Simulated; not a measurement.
# Cu2F8Na4, r2SCAN: a self-consistent calculation at fixed positions

Program: an electronic-structure code (development build), plane waves with its own PAW datasets. The cell is strained, with displaced atoms. It was generated, and needn't be a real material.

## Input

Lengths are in Å, energies in eV and positions fractional. Keys for the starting density, mixing and convergence are left out.

```yaml
crystal:
  lattice:
    - [3.326364, 0.012304, 0.000669]
    - [0.035288, 9.462948, -0.024776]
    - [-0.247092, -0.015743, 5.611298]
  atoms:
    - { symbol: Cu, position: [0.001149, 0.999203, 0.98629] }
    - { symbol: Cu, position: [0.983864, 0.511534, 0.495924] }
    - { symbol: F, position: [0.57399, 0.455513, 0.268403] }
    - { symbol: F, position: [0.412756, 0.938959, 0.246013] }
    - { symbol: F, position: [0.435692, 0.533725, 0.73226] }
    - { symbol: F, position: [0.584838, 0.059653, 0.779231] }
    - { symbol: Na, position: [0.506178, 0.188215, 0.405014] }
    - { symbol: Na, position: [0.465568, 0.6611, 0.073788] }
    - { symbol: Na, position: [0.549282, 0.813387, 0.567105] }
    - { symbol: Na, position: [0.545537, 0.319485, 0.900061] }
    - { symbol: F, position: [0.074463, 0.171271, 0.10764] }
    - { symbol: F, position: [0.924642, 0.679106, 0.358368] }
    - { symbol: F, position: [0.970694, 0.816257, 0.870068] }
    - { symbol: F, position: [0.044252, 0.317793, 0.642762] }
kpoints:
  mp_grid: { grid: [5, 2, 3], shift: [0.5, 0.5, 0.0] }
magnetization:
  spin_polarized: false
scf:
  occupations: { method: fermi_dirac }
  lower_state_search: "off"
hamiltonian:
  pseudopotentials: { kind: paw }
  xc: r2scan
basis:
  ecutwfc: 500
```

## Result

- Free energy: -25704.8765 eV per cell, -1836.0626 eV per atom (its zero depends on the PAW datasets)
- Energy extrapolated to zero smearing: -25704.7423 eV per cell
- Valence electrons: 130
- k-points at the start of the run: 15
- Spin: not polarised

Electrons near each atom are the smooth valence density's integral over a sphere (radii in Å: Cu 1.40, F 0.96, Na 1.40). The spheres may overlap, only waves up to 11 Å⁻¹ are summed, and the values aren't ionic charges.

| Atom | Electrons |
|---|---|
| Cu 1 | 19.34 |
| Cu 2 | 19.13 |
| F 3 | 6.74 |
| F 4 | 6.71 |
| F 5 | 6.74 |
| F 6 | 6.73 |
| Na 7 | 8.31 |
| Na 8 | 8.41 |
| Na 9 | 8.43 |
| Na 10 | 8.43 |
| F 11 | 6.78 |
| F 12 | 6.80 |
| F 13 | 6.75 |
| F 14 | 6.74 |

Long-wave Fourier components of the smooth valence density, as the integral over the cell of the density times exp(-iG·r), in electrons:

| h k l | d, Å | Re | Im |
|---|---|---|---|
| 0 1 0 | 9.463 | -1.86 | 0.65 |
| 0 0 1 | 5.611 | 0.91 | 1.55 |
| 0 1 -1 | 4.838 | 29.1 | -3.39 |
| 0 1 1 | 4.815 | 35.3 | -1.02 |
| 0 2 0 | 4.731 | 18.5 | -3.00 |
| 0 2 -1 | 3.627 | 12.3 | -0.70 |
| 0 2 1 | 3.608 | -9.17 | -1.18 |
| 1 0 0 | 3.323 | 4.06 | 4.01 |
| 0 3 0 | 3.154 | -2.58 | 4.33 |
| 1 1 0 | 3.143 | 0.01 | -0.09 |
| 1 -1 0 | 3.128 | 4.87 | -4.52 |
| 1 0 -1 | 2.916 | 4.08 | -7.07 |
| 1 0 1 | 2.806 | -0.99 | -2.53 |
| 0 0 2 | 2.806 | 18.1 | 7.12 |

This state isn't known to be the ground state.
